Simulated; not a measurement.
# CrKP2S7, a composed functional: a self-consistent calculation at fixed positions

Program: an electronic-structure code (development build), plane waves with its own PAW datasets. The cell is strained, with displaced atoms. It was generated, and needn't be a real material.

## Input

Lengths are in Å, energies in eV and positions fractional. Keys for the starting density, mixing and convergence are left out.

```yaml
crystal:
  lattice:
    - [4.212542, 4.842131, 0.010611]
    - [4.190995, -4.82299, -0.063266]
    - [0.902635, -0.046161, -6.105408]
  atoms:
    - { symbol: Cr, position: [0.491276, 0.492751, 0.999958] }
    - { symbol: K, position: [0.093398, 0.901891, 0.506095] }
    - { symbol: P, position: [0.057162, 0.351736, 0.913309] }
    - { symbol: P, position: [0.653264, 0.955554, 0.080063] }
    - { symbol: S, position: [0.825747, 0.484568, 0.772202] }
    - { symbol: S, position: [0.523658, 0.181927, 0.226423] }
    - { symbol: S, position: [0.509429, 0.862877, 0.822372] }
    - { symbol: S, position: [0.131608, 0.487937, 0.174655] }
    - { symbol: S, position: [0.302598, 0.368445, 0.698169] }
    - { symbol: S, position: [0.629697, 0.695501, 0.280439] }
    - { symbol: S, position: [0.990568, 0.013909, 0.009534] }
kpoints:
  mp_grid: { grid: [3, 3, 3], shift: [0.0, 0.5, 0.5] }
magnetization:
  spin_polarized: false
scf:
  occupations: { method: fermi_dirac }
  lower_state_search: "off"
hamiltonian:
  pseudopotentials: { kind: paw }
  xc: { exchange: { pbe: 0.23, rpw86: 0.77 }, correlation: pbe }
basis:
  ecutwfc: 420
```

## Result

- Free energy: -12874.1433 eV per cell, -1170.3767 eV per atom (its zero depends on the PAW datasets)
- Energy extrapolated to zero smearing: -12873.9844 eV per cell
- Valence electrons: 75
- k-points at the start of the run: 14
- Spin: not polarised

Electrons near each atom are the smooth valence density's integral over a sphere (radii in Å: Cr 1.40, K 1.40, P 1.39, S 1.32). The spheres may overlap, only waves up to 11 Å⁻¹ are summed, and the values aren't ionic charges.

| Atom | Electrons |
|---|---|
| Cr 1 | 13.37 |
| K 2 | 7.81 |
| P 3 | 5.81 |
| P 4 | 5.77 |
| S 5 | 5.47 |
| S 6 | 5.50 |
| S 7 | 5.47 |
| S 8 | 5.51 |
| S 9 | 5.55 |
| S 10 | 5.58 |
| S 11 | 5.50 |

Long-wave Fourier components of the smooth valence density, as its integral over the cell times exp(-iG·r), in electrons:

| h k l | d, Å | Re | Im |
|---|---|---|---|
| 1 0 0 | 6.320 | -9.17 | -2.04 |
| 0 1 0 | 6.278 | -9.70 | 0.77 |
| 0 0 1 | 6.099 | 19.7 | 0.03 |
| 1 -1 0 | 4.832 | 14.3 | 3.54 |
| 0 1 1 | 4.678 | -9.85 | -8.66 |
| 1 0 1 | 4.641 | -9.25 | 8.12 |
| 1 0 -1 | 4.173 | -14.0 | 0.94 |
| 1 1 0 | 4.153 | 4.82 | 1.33 |
| 0 1 -1 | 4.124 | -12.9 | -1.74 |
| 1 -1 -1 | 3.817 | 6.41 | 11.5 |
| 1 -1 1 | 3.759 | 6.74 | 10.9 |
| 1 1 1 | 3.705 | 9.20 | 0.25 |
| 1 1 -1 | 3.212 | -1.88 | 0.94 |
| 2 0 0 | 3.160 | 16.4 | -9.15 |

This state isn't known to be the ground state.
